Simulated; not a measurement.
# Ge4Rh4Lu4, RPBE: a self-consistent calculation at fixed positions

Program: an electronic-structure code (development build), plane waves with its own PAW datasets. The cell is strained, with displaced atoms. It was generated, and needn't be a real material.

## Input

Lengths are in Å, energies in eV and positions fractional. Keys for the starting density, mixing and convergence are left out.

```yaml
crystal:
  lattice:
    - [6.699005, 0.013519, -0.045251]
    - [0.008461, 4.181604, 0.005812]
    - [-0.050337, 0.010329, 7.435753]
  atoms:
    - { symbol: Ge, position: [0.790682, 0.252642, 0.601527] }
    - { symbol: Ge, position: [0.72565, 0.748412, 0.110835] }
    - { symbol: Ge, position: [0.297632, 0.258, 0.88374] }
    - { symbol: Ge, position: [0.217629, 0.725271, 0.387284] }
    - { symbol: Rh, position: [0.157929, 0.242944, 0.542787] }
    - { symbol: Rh, position: [0.32827, 0.752738, 0.064368] }
    - { symbol: Rh, position: [0.654852, 0.257442, 0.929083] }
    - { symbol: Rh, position: [0.867773, 0.749712, 0.428785] }
    - { symbol: Lu, position: [0.488194, 0.229121, 0.302867] }
    - { symbol: Lu, position: [0.989435, 0.741991, 0.797937] }
    - { symbol: Lu, position: [0.994158, 0.252315, 0.191803] }
    - { symbol: Lu, position: [0.482853, 0.729193, 0.689818] }
kpoints:
  mp_grid: { grid: [3, 4, 3], shift: [0.0, 0.5, 0.5] }
magnetization:
  spin_polarized: false
scf:
  occupations: { method: fermi_dirac }
  lower_state_search: "off"
hamiltonian:
  pseudopotentials: { kind: paw }
  xc: rpbe
basis:
  ecutwfc: 420
```

## Result

- Free energy: -101833.4124 eV per cell, -8486.1177 eV per atom (its zero depends on the PAW datasets)
- Energy extrapolated to zero smearing: -101833.3266 eV per cell
- Valence electrons: 224
- k-points at the start of the run: 18
- Spin: not polarised

Electrons near each atom are the smooth valence density's integral over a sphere (radii in Å: Ge 1.40, Rh 1.40, Lu 1.40). The spheres may overlap, only waves up to 11 Å⁻¹ are summed, and the values aren't ionic charges.

| Atom | Electrons |
|---|---|
| Ge 1 | 13.31 |
| Ge 2 | 13.28 |
| Ge 3 | 13.36 |
| Ge 4 | 13.58 |
| Rh 5 | 16.60 |
| Rh 6 | 16.46 |
| Rh 7 | 16.50 |
| Rh 8 | 16.60 |
| Lu 9 | 22.96 |
| Lu 10 | 22.95 |
| Lu 11 | 23.02 |
| Lu 12 | 22.97 |

Long-wave Fourier components of the smooth valence density, as the integral over the cell of the density times exp(-iG·r), in electrons:

| h k l | d, Å | Re | Im |
|---|---|---|---|
| 0 0 1 | 7.435 | -2.29 | -2.31 |
| 1 0 0 | 6.699 | 3.11 | -3.91 |
| 1 0 -1 | 5.011 | -7.66 | 6.41 |
| 1 0 1 | 4.944 | -10.8 | 0.25 |
| 0 1 0 | 4.182 | -3.77 | -0.12 |
| 0 0 2 | 3.718 | -16.3 | 1.20 |
| 0 1 1 | 3.649 | -25.3 | -4.99 |
| 0 1 -1 | 3.640 | 24.9 | 4.68 |
| 1 1 0 | 3.554 | 0.67 | 4.35 |
| 1 -1 0 | 3.541 | -2.53 | -2.89 |
| 2 0 0 | 3.349 | 18.9 | 13.9 |
| 1 0 -2 | 3.269 | -9.91 | -0.16 |
| 1 0 2 | 3.232 | 13.6 | -1.75 |
| 1 1 -1 | 3.212 | 3.98 | -6.03 |

This state isn't known to be the ground state.
